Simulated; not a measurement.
# Pt, r2SCAN: a self-consistent calculation at fixed positions

Program: an electronic-structure code (development build), plane waves with its own PAW datasets. The system is an isolated atom, molecule or cluster in a periodic box.

## Input

Lengths are in Å, energies in eV and positions fractional. Keys for the starting density, mixing and convergence are left out.

```yaml
crystal:
  lattice:
    - [9.47011, 0.0, 0.0]
    - [0.0, 9.132098, 0.0]
    - [0.0, 0.0, 8.427419]
  atoms:
    - { symbol: Pt, position: [0.522683, 0.06682, 0.630711] }
kpoints:
  mp_grid: { grid: [1, 1, 1], shift: [0.0, 0.0, 0.0] }
magnetization:
  spin_polarized: false
scf:
  occupations: { method: fermi_dirac }
  lower_state_search: "off"
hamiltonian:
  pseudopotentials: { kind: paw }
  xc: r2scan
basis:
  ecutwfc: 500
```

## Result

- Free energy: -12530.5103 eV per cell, -12530.5103 eV per atom (its zero depends on the PAW datasets)
- Energy extrapolated to zero smearing: -12530.3324 eV per cell
- Valence electrons: 18
- k-points at the start of the run: 1
- Spin: not polarised

Electrons near each atom are the smooth valence density's integral over a sphere (radii in Å: Pt 1.40). The spheres may overlap, only waves up to 11 Å⁻¹ are summed, and the values aren't ionic charges.

| Atom | Electrons |
|---|---|
| Pt 1 | 16.56 |

Long-wave Fourier components of the smooth valence density, as its integral over the cell times exp(-iG·r), in electrons:

| h k l | d, Å | Re | Im |
|---|---|---|---|
| 1 0 0 | 9.470 | -16.8 | 2.42 |
| 0 1 0 | 9.132 | 15.5 | -6.91 |
| 0 0 1 | 8.427 | -11.4 | 12.3 |
| 1 1 0 | 6.574 | -13.6 | 8.56 |
| 1 -1 0 | 6.574 | -15.4 | -4.39 |
| 1 0 1 | 6.296 | 9.07 | -13.1 |
| 1 0 -1 | 6.296 | 12.4 | 9.98 |
| 0 1 1 | 6.193 | -5.12 | 15.0 |
| 0 1 -1 | 6.193 | -14.6 | -6.19 |
| 1 1 1 | 5.183 | 2.80 | -14.8 |
| 1 1 -1 | 5.183 | 14.5 | 3.85 |
| 1 -1 1 | 5.183 | 12.9 | -7.78 |
| 1 -1 -1 | 5.183 | 6.84 | 13.4 |
| 2 0 0 | 4.735 | 14.0 | -4.09 |

This state isn't known to be the ground state.
